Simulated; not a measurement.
# As2Sr2Ag2, HSE06: a self-consistent calculation at fixed positions

Program: an electronic-structure code (development build), plane waves with its own PAW datasets. The cell is a known structure type with other elements put in, then strained and with its atoms displaced. It was generated, and needn't be a real material.

## Input

Lengths are in Å, energies in eV and positions fractional. Keys for the starting density, mixing and convergence are left out.

```yaml
crystal:
  lattice:
    - [4.353012, 0.0141, 0.046332]
    - [-2.164295, 3.730398, -0.045041]
    - [0.086485, -0.04715, 8.093633]
  atoms:
    - { symbol: As, position: [0.307995, 0.677082, 0.232462] }
    - { symbol: As, position: [0.65172, 0.324638, 0.729148] }
    - { symbol: Sr, position: [0.053999, 0.02677, 0.978396] }
    - { symbol: Sr, position: [0.032671, 0.994096, 0.530737] }
    - { symbol: Ag, position: [0.268852, 0.594613, 0.713016] }
    - { symbol: Ag, position: [0.674466, 0.381577, 0.250374] }
kpoints:
  mp_grid: { grid: [3, 3, 2], shift: [0, 0, 0] }
magnetization:
  spin_polarized: false
scf:
  occupations: { method: fermi_dirac }
hamiltonian:
  pseudopotentials: { kind: paw }
  xc: hse06
basis:
  ecutwfc: 420
```

## Result

The hybrid ran on the mesh above. Its free energy and density were then corrected to a 5×5×3 mesh, by adding the change that a PBE run showed between the two meshes.

- Free energy: -31998.9293 eV per cell, -5333.1549 eV per atom (its zero depends on the PAW datasets)
- Valence electrons: 88
- k-points at the start of the run: 10
- Spin: not polarised

Electrons near each atom are the smooth valence density's integral over a sphere (radii in Å: As 1.40, Sr 1.40, Ag 1.40). The spheres may overlap, only waves up to 11 Å⁻¹ are summed, and the values aren't ionic charges.

| Atom | Electrons |
|---|---|
| As 1 | 14.30 |
| As 2 | 14.50 |
| Sr 3 | 8.08 |
| Sr 4 | 8.20 |
| Ag 5 | 18.47 |
| Ag 6 | 18.34 |

Long-wave Fourier components of the smooth valence density, as the integral over the cell of the density times exp(-iG·r), in electrons:

| h k l | d, Å | Re | Im |
|---|---|---|---|
| 0 0 1 | 8.092 | -4.37 | 2.22 |
| 0 0 2 | 4.046 | -39.8 | -13.1 |
| 1 0 0 | 3.772 | -7.96 | -6.02 |
| 1 -1 0 | 3.750 | -12.4 | -5.31 |
| 0 1 0 | 3.737 | -21.4 | -2.45 |
| 1 0 1 | 3.435 | 7.57 | 4.11 |
| 1 -1 1 | 3.435 | -5.75 | 1.33 |
| 0 1 -1 | 3.408 | -0.09 | -1.12 |
| 1 0 -1 | 3.402 | -6.28 | -3.84 |
| 0 1 1 | 3.378 | 5.50 | 0.21 |
| 1 -1 -1 | 3.371 | 8.50 | -1.82 |
| 1 -1 2 | 2.784 | 30.4 | 6.39 |
| 1 0 2 | 2.776 | 17.7 | 1.31 |
| 0 1 -2 | 2.761 | 30.7 | -4.44 |

This state isn't known to be the ground state.
